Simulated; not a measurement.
# ScSb, PBE0: a self-consistent calculation at fixed positions

Program: an electronic-structure code (development build), plane waves with its own PAW datasets. The cell is a known structure type with other elements put in, at an estimated volume. It was generated, and needn't be a real material.

## Input

Lengths are in Å, energies in eV and positions fractional. Keys for the starting density, mixing and convergence are left out.

```yaml
crystal:
  lattice:
    - [0.0, 2.955915, 2.955915]
    - [2.955915, 0.0, 2.955915]
    - [2.955915, 2.955915, 0.0]
  atoms:
    - { symbol: Sc, position: [0.0, 0.0, 0.0] }
    - { symbol: Sb, position: [0.5, 0.5, 0.5] }
kpoints:
  mp_grid: { grid: [3, 3, 3], shift: [0, 0, 0] }
magnetization:
  spin_polarized: false
scf:
  occupations: { method: fermi_dirac }
hamiltonian:
  pseudopotentials: { kind: paw }
  xc: pbe0
basis:
  ecutwfc: 420
```

## Result

The hybrid ran on the mesh above. Its free energy and density were then corrected to a 5×5×5 mesh, by adding the change that a PBE run showed between the two meshes.

- Free energy: -8626.2520 eV per cell, -4313.1260 eV per atom (its zero depends on the PAW datasets)
- Valence electrons: 26
- k-points at the start of the run: 4
- Spin: not polarised

Electrons near each atom are the smooth valence density's integral over a sphere (radii in Å: Sc 1.40, Sb 1.40). The spheres may overlap, only waves up to 11 Å⁻¹ are summed, and the values aren't ionic charges.

| Atom | Electrons |
|---|---|
| Sc 1 | 9.35 |
| Sb 2 | 13.33 |

Long-wave Fourier components of the smooth valence density, as its integral over the cell times exp(-iG·r), in electrons:

| h k l | d, Å | Re | Im |
|---|---|---|---|
| 0 0 1 | 3.413 | -3.00 | 0.00 |
| 0 1 0 | 3.413 | -3.00 | 0.00 |
| 1 0 0 | 3.413 | -3.00 | 0.00 |
| 1 1 1 | 3.413 | -3.00 | 0.00 |
| 0 1 1 | 2.956 | 14.9 | 0.00 |
| 1 0 1 | 2.956 | 14.9 | 0.00 |
| 1 1 0 | 2.956 | 14.9 | 0.00 |
| 0 1 -1 | 2.090 | 10.4 | 0.00 |
| 1 0 -1 | 2.090 | 10.4 | 0.00 |
| 1 1 2 | 2.090 | 10.4 | 0.00 |
| 1 -1 0 | 2.090 | 10.4 | 0.00 |
| 1 2 1 | 2.090 | 10.4 | 0.00 |
| 2 1 1 | 2.090 | 10.4 | 0.00 |
| 0 1 2 | 1.782 | -1.56 | 0.00 |

This state isn't known to be the ground state.
